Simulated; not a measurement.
# N4C4Na4S4, revPBE: a self-consistent calculation at fixed positions

Program: an electronic-structure code (development build), plane waves with its own PAW datasets. The cell is strained, with displaced atoms. It was generated, and needn't be a real material.

## Input

Lengths are in Å, energies in eV and positions fractional. Keys for the starting density, mixing and convergence are left out.

```yaml
crystal:
  lattice:
    - [3.939129, 0.005067, 0.00493]
    - [0.007033, 5.450483, -0.019756]
    - [0.016222, -0.046827, 12.84854]
  atoms:
    - { symbol: "N", position: [0.256744, 0.706334, 0.060075] }
    - { symbol: "N", position: [0.264094, 0.775495, 0.556461] }
    - { symbol: "N", position: [0.75372, 0.307249, 0.934199] }
    - { symbol: "N", position: [0.761158, 0.199582, 0.437333] }
    - { symbol: C, position: [0.245104, 0.87945, 0.110852] }
    - { symbol: C, position: [0.267587, 0.614927, 0.614153] }
    - { symbol: C, position: [0.734001, 0.098672, 0.877447] }
    - { symbol: C, position: [0.749715, 0.390872, 0.382669] }
    - { symbol: Na, position: [0.251855, 0.934867, 0.392812] }
    - { symbol: Na, position: [0.22111, 0.553756, 0.902962] }
    - { symbol: Na, position: [0.753071, 0.045382, 0.605842] }
    - { symbol: Na, position: [0.745147, 0.452777, 0.107812] }
    - { symbol: S, position: [0.235032, 0.116726, 0.188059] }
    - { symbol: S, position: [0.261774, 0.36562, 0.691156] }
    - { symbol: S, position: [0.75356, 0.873392, 0.819984] }
    - { symbol: S, position: [0.753974, 0.608475, 0.320978] }
kpoints:
  mp_grid: { grid: [5, 4, 2], shift: [0.5, 0.5, 0.5] }
magnetization:
  spin_polarized: false
scf:
  occupations: { method: fermi_dirac }
  lower_state_search: "off"
hamiltonian:
  pseudopotentials: { kind: paw }
  xc: revpbe
basis:
  ecutwfc: 420
```

## Result

- Free energy: -12122.0454 eV per cell, -757.6278 eV per atom (its zero depends on the PAW datasets)
- Energy extrapolated to zero smearing: -12122.0454 eV per cell
- Valence electrons: 96
- k-points at the start of the run: 20
- Spin: not polarised

Electrons near each atom are the smooth valence density's integral over a sphere (radii in Å: N 1.02, C 1.06, Na 1.40, S 1.32). The spheres may overlap, only waves up to 11 Å⁻¹ are summed, and the values aren't ionic charges.

| Atom | Electrons |
|---|---|
| N 1 | 5.45 |
| N 2 | 5.41 |
| N 3 | 5.00 |
| N 4 | 5.17 |
| C 5 | 4.99 |
| C 6 | 4.87 |
| C 7 | 4.69 |
| C 8 | 4.95 |
| Na 9 | 8.37 |
| Na 10 | 8.45 |
| Na 11 | 8.32 |
| Na 12 | 8.32 |
| S 13 | 5.74 |
| S 14 | 5.62 |
| S 15 | 6.15 |
| S 16 | 6.17 |

Long-wave Fourier components of the smooth valence density, as its integral over the cell times exp(-iG·r), in electrons:

| h k l | d, Å | Re | Im |
|---|---|---|---|
| 0 0 1 | 12.848 | 0.23 | -0.33 |
| 0 0 2 | 6.424 | 9.68 | 1.22 |
| 0 1 0 | 5.450 | -0.84 | 1.35 |
| 0 1 -1 | 5.031 | -15.9 | -0.49 |
| 0 1 1 | 5.005 | -15.0 | 0.59 |
| 0 0 3 | 4.283 | 0.46 | 0.02 |
| 0 1 -2 | 4.171 | -2.16 | 2.31 |
| 0 1 2 | 4.141 | -0.16 | 2.09 |
| 1 0 0 | 3.939 | 0.74 | 0.22 |
| 1 0 1 | 3.769 | 0.63 | -0.58 |
| 1 0 -1 | 3.763 | 1.70 | -0.37 |
| 0 1 -3 | 3.380 | -4.59 | 0.55 |
| 1 0 2 | 3.362 | -2.42 | 0.67 |
| 0 1 3 | 3.356 | -4.32 | 0.14 |

This state isn't known to be the ground state.
